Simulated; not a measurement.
# Nd2Mg6, r2SCAN: a self-consistent calculation at fixed positions

Program: an electronic-structure code (development build), plane waves with its own PAW datasets. The cell matches entry 1523650 of the Crystallography Open Database, at 1.014 times its volume per atom.

## Input

Lengths are in Å, energies in eV and positions fractional. Keys for the starting density, mixing and convergence are left out.

```yaml
crystal:
  lattice:
    - [3.71289052, 7.42578105, 3.71289052]
    - [3.71289052, 0.0, 3.71289052]
    - [-3.71289052, 0.0, 3.71289052]
  atoms:
    - { symbol: Nd, position: [0.0, 0.0, 0.0], spin: 3.0 }
    - { symbol: Nd, position: [0.5, 0.0, 0.5], spin: -3.0 }
    - { symbol: Mg, position: [0.0, 0.5, 0.5] }
    - { symbol: Mg, position: [0.5, 0.5, 0.0] }
    - { symbol: Mg, position: [0.25, 0.25, 0.0] }
    - { symbol: Mg, position: [0.75, 0.25, 0.5] }
    - { symbol: Mg, position: [0.25, 0.75, 0.5] }
    - { symbol: Mg, position: [0.75, 0.75, 0.0] }
kpoints:
  mp_grid: { grid: [3, 4, 4], shift: [0.5, 0.5, 0.0] }
magnetization:
  spin_polarized: true
scf:
  occupations: { method: fermi_dirac }
hamiltonian:
  pseudopotentials: { kind: paw }
  xc: r2scan
basis:
  ecutwfc: 500
```

## Result

- Free energy: -26250.2346 eV per cell, -3281.2793 eV per atom (its zero depends on the PAW datasets)
- Energy extrapolated to zero smearing: -26250.1347 eV per cell
- Valence electrons: 88
- k-points at the start of the run: 24 (the crystal's symmetry wasn't imposed)
- Spin: collinear
- Total spin moment of the cell: about 0.0 μB

Electrons near each atom are the smooth valence density's integral over a sphere (radii in Å: Nd 1.40, Mg 1.40). The spheres may overlap, only waves up to 11 Å⁻¹ are summed, and the values aren't ionic charges. The spin moments are the program's own, from other spheres that don't overlap.

| Atom | Electrons | Spin moment, μB |
|---|---|---|
| Nd 1 | 11.62 | 3.52 |
| Nd 2 | 11.62 | -3.52 |
| Mg 3 | 8.84 | 0.00 |
| Mg 4 | 8.84 | 0.00 |
| Mg 5 | 8.93 | -0.01 |
| Mg 6 | 8.93 | 0.01 |
| Mg 7 | 8.93 | 0.01 |
| Mg 8 | 8.93 | -0.01 |

Long-wave Fourier components of the smooth valence density, as its integral over the cell times exp(-iG·r), in electrons:

| h k l | d, Å | Re | Im |
|---|---|---|---|
| 0 1 0 | 4.287 | 2.14 | 0.00 |
| 1 0 1 | 4.287 | 2.15 | 0.00 |
| 1 0 -1 | 4.287 | 2.15 | 0.00 |
| 2 1 0 | 4.287 | 2.14 | 0.00 |
| 2 0 0 | 3.713 | 0.97 | 0.00 |
| 1 1 1 | 3.713 | 0.95 | 0.00 |
| 1 1 -1 | 3.713 | 0.95 | 0.00 |
| 1 -1 1 | 2.625 | 50.7 | 0.00 |
| 1 -1 -1 | 2.625 | 50.7 | 0.00 |
| 3 1 1 | 2.625 | 50.7 | 0.00 |
| 3 1 -1 | 2.625 | 50.7 | 0.00 |
| 0 0 2 | 2.625 | 50.7 | 0.00 |
| 2 2 0 | 2.625 | 50.7 | 0.00 |
| 2 -1 0 | 2.239 | -3.76 | 0.00 |

This state isn't known to be the ground state. An open f shell has many self-consistent states, and a run often ends in a higher one.
